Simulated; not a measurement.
# Sb6Hg2Rb2, revPBE: a self-consistent calculation at fixed positions

Program: an electronic-structure code (development build), plane waves with its own PAW datasets. The cell is a known structure type with other elements put in, then strained and with its atoms displaced. It was generated, and needn't be a real material.

## Input

Lengths are in Å, energies in eV and positions fractional. Keys for the starting density, mixing and convergence are left out.

```yaml
crystal:
  lattice:
    - [0.036491, 7.237943, 0.040848]
    - [3.164425, -3.57201, 5.48009]
    - [5.454669, 3.614934, -5.513643]
  atoms:
    - { symbol: Sb, position: [0.280511, 0.204253, 0.626063] }
    - { symbol: Sb, position: [0.743687, 0.792589, 0.391269] }
    - { symbol: Hg, position: [0.990837, 0.015326, 0.021361] }
    - { symbol: Rb, position: [0.775935, 0.272007, 0.749121] }
    - { symbol: Rb, position: [0.219238, 0.730303, 0.24722] }
    - { symbol: Hg, position: [0.500505, 0.482484, 0.490534] }
    - { symbol: Sb, position: [0.304335, 0.229681, 0.153464] }
    - { symbol: Sb, position: [0.225938, 0.800165, 0.857586] }
    - { symbol: Sb, position: [0.752012, 0.761534, 0.838412] }
    - { symbol: Sb, position: [0.800572, 0.242503, 0.171062] }
kpoints:
  mp_grid: { grid: [3, 3, 3], shift: [0.5, 0.5, 0.5] }
magnetization:
  spin_polarized: false
scf:
  occupations: { method: fermi_dirac, width: 0.0182 }
  lower_state_search: "off"
hamiltonian:
  pseudopotentials: { kind: paw }
  xc: revpbe
basis:
  ecutwfc: 420
```

## Result

- Free energy: -73126.7452 eV per cell, -7312.6745 eV per atom (its zero depends on the PAW datasets)
- Energy extrapolated to zero smearing: -73126.7410 eV per cell
- Valence electrons: 148
- k-points at the start of the run: 14
- Spin: not polarised

Electrons near each atom are the smooth valence density's integral over a sphere (radii in Å: Sb 1.40, Hg 1.40, Rb 1.40). The spheres may overlap, only waves up to 11 Å⁻¹ are summed, and the values aren't ionic charges.

| Atom | Electrons |
|---|---|
| Sb 1 | 13.26 |
| Sb 2 | 13.24 |
| Hg 3 | 19.38 |
| Rb 4 | 7.49 |
| Rb 5 | 7.50 |
| Hg 6 | 19.11 |
| Sb 7 | 13.11 |
| Sb 8 | 13.12 |
| Sb 9 | 13.16 |
| Sb 10 | 13.27 |

Long-wave Fourier components of the smooth valence density, as its integral over the cell times exp(-iG·r), in electrons:

| h k l | d, Å | Re | Im |
|---|---|---|---|
| 0 0 1 | 7.477 | 9.65 | -3.39 |
| 0 1 0 | 6.125 | 12.4 | -4.09 |
| 1 0 0 | 6.082 | 1.24 | 1.59 |
| 1 -1 1 | 6.019 | -8.21 | 1.55 |
| 1 0 1 | 5.527 | 40.1 | -3.77 |
| 0 1 -1 | 5.513 | 44.3 | -0.59 |
| 1 -1 0 | 5.461 | 44.0 | -7.68 |
| 0 1 1 | 4.219 | 18.6 | 1.30 |
| 1 0 -1 | 4.185 | 29.8 | -1.07 |
| 1 -1 2 | 4.172 | 38.1 | 0.20 |
| 0 0 2 | 3.739 | 3.75 | -1.59 |
| 1 1 0 | 3.680 | 18.1 | 1.04 |
| 1 0 2 | 3.671 | -23.7 | -3.11 |
| 0 1 -2 | 3.653 | 55.9 | 5.29 |

This state isn't known to be the ground state.
